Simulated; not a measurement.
# F6Y, PBE: a self-consistent calculation at fixed positions

Program: an electronic-structure code (development build), plane waves with its own PAW datasets. The system is an isolated atom, molecule or cluster in a periodic box.

## Input

Lengths are in Å, energies in eV and positions fractional. Keys for the starting density, mixing and convergence are left out.

```yaml
crystal:
  lattice:
    - [15.936291, 0.0, 0.0]
    - [0.0, 15.936291, 0.0]
    - [0.0, 0.0, 15.936291]
  atoms:
    - { symbol: F, position: [0.5, 0.5, 0.369752324] }
    - { symbol: F, position: [0.5, 0.369752324, 0.5] }
    - { symbol: F, position: [0.630247676, 0.5, 0.5] }
    - { symbol: F, position: [0.369752324, 0.5, 0.5] }
    - { symbol: F, position: [0.5, 0.630247676, 0.5] }
    - { symbol: F, position: [0.5, 0.5, 0.630247676] }
    - { symbol: "Y", position: [0.5, 0.5, 0.5] }
kpoints:
  mp_grid: { grid: [1, 1, 1], shift: [0.0, 0.0, 0.0] }
magnetization:
  spin_polarized: false
scf:
  occupations: { method: fermi_dirac }
  lower_state_search: "off"
hamiltonian:
  pseudopotentials: { kind: paw }
  xc: pbe
total_charge: -1
basis:
  ecutwfc: 420
```

## Result

- Free energy: -8702.4019 eV per cell, -1243.2003 eV per atom (its zero depends on the PAW datasets)
- Energy extrapolated to zero smearing: -8702.1232 eV per cell
- Valence electrons: 54
- k-points at the start of the run: 1
- Spin: not polarised

Electrons near each atom are the smooth valence density's integral over a sphere (radii in Å: F 0.96, Y 1.40). The spheres may overlap, only waves up to 11 Å⁻¹ are summed, and the values aren't ionic charges.

| Atom | Electrons |
|---|---|
| F 1 | 6.59 |
| F 2 | 6.59 |
| F 3 | 6.59 |
| F 4 | 6.59 |
| F 5 | 6.59 |
| F 6 | 6.59 |
| Y 7 | 9.47 |

Long-wave Fourier components of the smooth valence density, as its integral over the cell times exp(-iG·r), in electrons:

| h k l | d, Å | Re | Im |
|---|---|---|---|
| 0 0 1 | 15.936 | -48.6 | 0.00 |
| 0 1 0 | 15.936 | -48.6 | 0.00 |
| 1 0 0 | 15.936 | -48.6 | 0.00 |
| 0 1 1 | 11.269 | 43.4 | 0.00 |
| 0 1 -1 | 11.269 | 43.4 | 0.00 |
| 1 0 1 | 11.269 | 43.4 | 0.00 |
| 1 0 -1 | 11.269 | 43.4 | 0.00 |
| 1 1 0 | 11.269 | 43.4 | 0.00 |
| 1 -1 0 | 11.269 | 43.4 | 0.00 |
| 1 1 1 | 9.201 | -38.2 | 0.00 |
| 1 1 -1 | 9.201 | -38.2 | 0.00 |
| 1 -1 1 | 9.201 | -38.2 | 0.00 |
| 1 -1 -1 | 9.201 | -38.2 | 0.00 |
| 0 0 2 | 7.968 | 36.0 | 0.00 |

This state isn't known to be the ground state.
